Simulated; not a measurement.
# O4S2Sc4, PBE: a self-consistent calculation at fixed positions

Program: an electronic-structure code (development build), plane waves with its own PAW datasets. The cell matches entry 1537470 of the Crystallography Open Database, at 1.018 times its volume per atom.

## Input

Lengths are in Å, energies in eV and positions fractional. Keys for the starting density, mixing and convergence are left out.

```yaml
crystal:
  lattice:
    - [1.770182, 3.066042, 0.0]
    - [-1.770182, 3.066042, 0.0]
    - [0.0, 0.0, 12.592854]
  atoms:
    - { symbol: O, position: [0.3333, 0.3334, 0.0661] }
    - { symbol: O, position: [0.6666, 0.6667, 0.5661] }
    - { symbol: O, position: [0.3333, 0.3334, 0.4339] }
    - { symbol: O, position: [0.6667, 0.6667, 0.9339] }
    - { symbol: S, position: [0.0, 0.0, 0.25] }
    - { symbol: S, position: [0.0, 0.0, 0.75] }
    - { symbol: Sc, position: [0.3333, 0.3334, 0.89298] }
    - { symbol: Sc, position: [0.6666, 0.6667, 0.39298] }
    - { symbol: Sc, position: [0.3333, 0.3334, 0.60702] }
    - { symbol: Sc, position: [0.6667, 0.6667, 0.10702] }
kpoints:
  mp_grid: { grid: [6, 6, 2], shift: [0.0, 0.0, 0.5] }
magnetization:
  spin_polarized: false
scf:
  occupations: { method: gaussian, width: 0.0432 }
  lower_state_search: "off"
hamiltonian:
  pseudopotentials: { kind: paw }
  xc: pbe
basis:
  ecutwfc: 420
```

## Result

- Free energy: -12637.5669 eV per cell, -1263.7567 eV per atom (its zero depends on the PAW datasets)
- Energy extrapolated to zero smearing: -12637.5669 eV per cell
- Valence electrons: 80
- k-points at the start of the run: 21
- Spin: not polarised

Electrons near each atom are the smooth valence density's integral over a sphere (radii in Å: O 0.95, S 1.32, Sc 1.40). The spheres may overlap, only waves up to 11 Å⁻¹ are summed, and the values aren't ionic charges.

| Atom | Electrons |
|---|---|
| O 1 | 5.75 |
| O 2 | 5.75 |
| O 3 | 5.75 |
| O 4 | 5.75 |
| S 5 | 5.46 |
| S 6 | 5.46 |
| Sc 7 | 9.83 |
| Sc 8 | 9.83 |
| Sc 9 | 9.83 |
| Sc 10 | 9.83 |

Long-wave Fourier components of the smooth valence density, as its integral over the cell times exp(-iG·r), in electrons:

| h k l | d, Å | Re | Im |
|---|---|---|---|
| 0 0 2 | 6.296 | 13.5 | 0.00 |
| 0 0 4 | 3.148 | -19.3 | 0.00 |
| 0 1 0 | 3.066 | -16.6 | 0.01 |
| 1 1 0 | 3.066 | -16.6 | 0.00 |
| 1 0 0 | 3.066 | -16.6 | 0.00 |
| 0 1 1 | 2.979 | 7.16 | 0.00 |
| 0 1 -1 | 2.979 | -7.16 | 0.00 |
| 1 1 1 | 2.979 | -7.17 | 0.00 |
| 1 1 -1 | 2.979 | 7.16 | 0.00 |
| 1 0 1 | 2.979 | 7.17 | 0.00 |
| 1 0 -1 | 2.979 | -7.16 | 0.00 |
| 0 1 2 | 2.757 | -13.1 | 0.00 |
| 0 1 -2 | 2.757 | -13.1 | 0.00 |
| 1 0 2 | 2.757 | -13.1 | 0.00 |

This state isn't known to be the ground state.
